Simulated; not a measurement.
# P4, a composed functional: a self-consistent calculation at fixed positions

Program: an electronic-structure code (development build), plane waves with its own PAW datasets. The cell matches entry 1010325 of the Crystallography Open Database, at 1.011 times its volume per atom.

## Input

Lengths are in Å, energies in eV and positions fractional. Keys for the starting density, mixing and convergence are left out.

```yaml
crystal:
  lattice:
    - [-1.66117598, 0.0, 5.26959146]
    - [0.0, -4.39634488, 0.0]
    - [1.66117598, 0.0, 5.26959146]
  atoms:
    - { symbol: P, position: [0.098, 0.91, 0.098] }
    - { symbol: P, position: [0.598, 0.59, 0.598] }
    - { symbol: P, position: [0.902, 0.09, 0.902] }
    - { symbol: P, position: [0.402, 0.41, 0.402] }
kpoints:
  mp_grid: { grid: [6, 4, 6], shift: [0.5, 0.5, 0.5] }
magnetization:
  spin_polarized: false
scf:
  occupations: { method: gaussian, width: 0.0159 }
  lower_state_search: "off"
hamiltonian:
  pseudopotentials: { kind: paw }
  xc: { exchange: rpw86, correlation: lyp }
basis:
  ecutwfc: 420
```

## Result

- Free energy: -3078.3522 eV per cell, -769.5881 eV per atom (its zero depends on the PAW datasets)
- Energy extrapolated to zero smearing: -3078.3522 eV per cell
- Valence electrons: 20
- k-points at the start of the run: 24
- Spin: not polarised

Electrons near each atom are the smooth valence density's integral over a sphere (radii in Å: P 1.39). The spheres may overlap, only waves up to 11 Å⁻¹ are summed, and the values aren't ionic charges.

| Atom | Electrons |
|---|---|
| P 1 | 4.89 |
| P 2 | 4.89 |
| P 3 | 4.89 |
| P 4 | 4.89 |

Long-wave Fourier components of the smooth valence density, as its integral over the cell times exp(-iG·r), in electrons:

| h k l | d, Å | Re | Im |
|---|---|---|---|
| 1 0 1 | 5.270 | 4.60 | 0.00 |
| 1 1 1 | 3.376 | 4.40 | 0.00 |
| 1 -1 1 | 3.376 | -4.40 | 0.00 |
| 2 0 2 | 2.635 | -3.95 | 0.00 |
| 0 1 1 | 2.571 | 3.50 | 0.00 |
| 0 1 -1 | 2.571 | 3.50 | 0.00 |
| 1 1 0 | 2.571 | 3.50 | 0.00 |
| 1 -1 0 | 2.571 | 3.50 | 0.00 |
| 2 1 2 | 2.260 | 1.27 | 0.00 |
| 2 -1 2 | 2.260 | -1.27 | 0.00 |
| 0 2 0 | 2.198 | 1.10 | 0.00 |
| 1 1 2 | 2.116 | -0.55 | 0.00 |
| 1 -1 2 | 2.116 | -0.55 | 0.00 |
| 2 1 1 | 2.116 | -0.55 | 0.00 |

This state isn't known to be the ground state.
